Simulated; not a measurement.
# SmPd3, PBE: a self-consistent calculation at fixed positions

Program: an electronic-structure code (development build), plane waves with its own PAW datasets. The cell matches entry 1538047 of the Crystallography Open Database, at 1.000 times its volume per atom.

## Input

Lengths are in Å, energies in eV and positions fractional. Keys for the starting density, mixing and convergence are left out.

```yaml
crystal:
  lattice:
    - [4.105845, 0.0, 0.0]
    - [0.0, 4.105845, 0.0]
    - [0.0, 0.0, 4.105845]
  atoms:
    - { symbol: Sm, position: [0.0, 0.0, 0.0] }
    - { symbol: Pd, position: [0.0, 0.5, 0.5] }
    - { symbol: Pd, position: [0.5, 0.0, 0.5] }
    - { symbol: Pd, position: [0.5, 0.5, 0.0] }
kpoints:
  mp_grid: { grid: [5, 5, 5], shift: [0.0, 0.0, 0.0] }
magnetization:
  spin_polarized: false
scf:
  occupations: { method: fermi_dirac }
  lower_state_search: "off"
hamiltonian:
  pseudopotentials: { kind: paw }
  xc: pbe
basis:
  ecutwfc: 420
```

## Result

- Free energy: -29161.5899 eV per cell, -7290.3975 eV per atom (its zero depends on the PAW datasets)
- Energy extrapolated to zero smearing: -29161.1773 eV per cell
- Valence electrons: 70
- k-points at the start of the run: 10
- Spin: not polarised

Electrons near each atom are the smooth valence density's integral over a sphere (radii in Å: Sm 1.40, Pd 1.40). The spheres may overlap, only waves up to 11 Å⁻¹ are summed, and the values aren't ionic charges.

| Atom | Electrons |
|---|---|
| Sm 1 | 13.89 |
| Pd 2 | 17.34 |
| Pd 3 | 17.34 |
| Pd 4 | 17.34 |

Long-wave Fourier components of the smooth valence density, as its integral over the cell times exp(-iG·r), in electrons:

| h k l | d, Å | Re | Im |
|---|---|---|---|
| 0 0 1 | 4.106 | -3.04 | 0.00 |
| 0 1 0 | 4.106 | -3.04 | 0.00 |
| 1 0 0 | 4.106 | -3.04 | 0.00 |
| 0 1 1 | 2.903 | -2.98 | 0.00 |
| 0 1 -1 | 2.903 | -2.98 | 0.00 |
| 1 0 1 | 2.903 | -2.98 | 0.00 |
| 1 0 -1 | 2.903 | -2.98 | 0.00 |
| 1 1 0 | 2.903 | -2.98 | 0.00 |
| 1 -1 0 | 2.903 | -2.98 | 0.00 |
| 1 1 1 | 2.370 | 34.3 | 0.00 |
| 1 1 -1 | 2.370 | 34.3 | 0.00 |
| 1 -1 1 | 2.370 | 34.3 | 0.00 |
| 1 -1 -1 | 2.370 | 34.3 | 0.00 |
| 0 0 2 | 2.053 | 28.3 | 0.00 |

This state isn't known to be the ground state.
